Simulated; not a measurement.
# Te4MoNb2, r2SCAN: a self-consistent calculation at fixed positions

Program: an electronic-structure code (development build), plane waves with its own PAW datasets. The cell is a known structure type with other elements put in, at an estimated volume. It was generated, and needn't be a real material.

## Input

Lengths are in Å, energies in eV and positions fractional. Keys for the starting density, mixing and convergence are left out.

```yaml
crystal:
  lattice:
    - [0.0, 3.775231, 0.0]
    - [4.310151, -1.887616, 5.959182]
    - [3.297791, 0.0, -5.959182]
  atoms:
    - { symbol: Te, position: [0.6353, 0.2706, 0.9746] }
    - { symbol: Te, position: [0.3647, 0.7294, 0.0254] }
    - { symbol: Mo, position: [0.0, 0.0, 0.0] }
    - { symbol: Te, position: [0.899, 0.798, 0.554] }
    - { symbol: Te, position: [0.101, 0.202, 0.446] }
    - { symbol: Nb, position: [0.2575, 0.515, 0.32] }
    - { symbol: Nb, position: [0.7425, 0.485, 0.68] }
kpoints:
  mp_grid: { grid: [5, 3, 3], shift: [0.0, 0.0, 0.0] }
magnetization:
  spin_polarized: false
scf:
  occupations: { method: fermi_dirac }
  lower_state_search: "off"
hamiltonian:
  pseudopotentials: { kind: paw }
  xc: r2scan
basis:
  ecutwfc: 500
```

## Result

- Free energy: -42076.3924 eV per cell, -6010.9132 eV per atom (its zero depends on the PAW datasets)
- Energy extrapolated to zero smearing: -42076.3149 eV per cell
- Valence electrons: 104
- k-points at the start of the run: 23
- Spin: not polarised

Electrons near each atom are the smooth valence density's integral over a sphere (radii in Å: Te 1.40, Mo 1.40, Nb 1.40). The spheres may overlap, only waves up to 11 Å⁻¹ are summed, and the values aren't ionic charges.

| Atom | Electrons |
|---|---|
| Te 1 | 14.22 |
| Te 2 | 14.22 |
| Mo 3 | 12.54 |
| Te 4 | 14.29 |
| Te 5 | 14.29 |
| Nb 6 | 11.25 |
| Nb 7 | 11.25 |

Long-wave Fourier components of the smooth valence density, as its integral over the cell times exp(-iG·r), in electrons:

| h k l | d, Å | Re | Im |
|---|---|---|---|
| 0 1 0 | 6.657 | -5.26 | 0.00 |
| 0 0 1 | 6.165 | 3.80 | 0.00 |
| 0 1 -1 | 5.959 | 12.4 | 0.00 |
| 0 1 1 | 3.790 | 5.41 | 0.00 |
| 0 2 -1 | 3.648 | 6.21 | 0.00 |
| 1 0 0 | 3.632 | 11.5 | 0.00 |
| 1 -1 0 | 3.632 | 11.5 | 0.00 |
| 0 1 -2 | 3.402 | 2.67 | 0.00 |
| 0 2 0 | 3.328 | -13.4 | 0.00 |
| 0 0 2 | 3.082 | 32.3 | 0.00 |
| 1 0 1 | 2.982 | -36.3 | 0.00 |
| 1 -1 -1 | 2.982 | -36.3 | 0.00 |
| 0 2 -2 | 2.980 | -36.7 | 0.00 |
| 1 1 -1 | 2.934 | 23.2 | 0.00 |

This state isn't known to be the ground state.
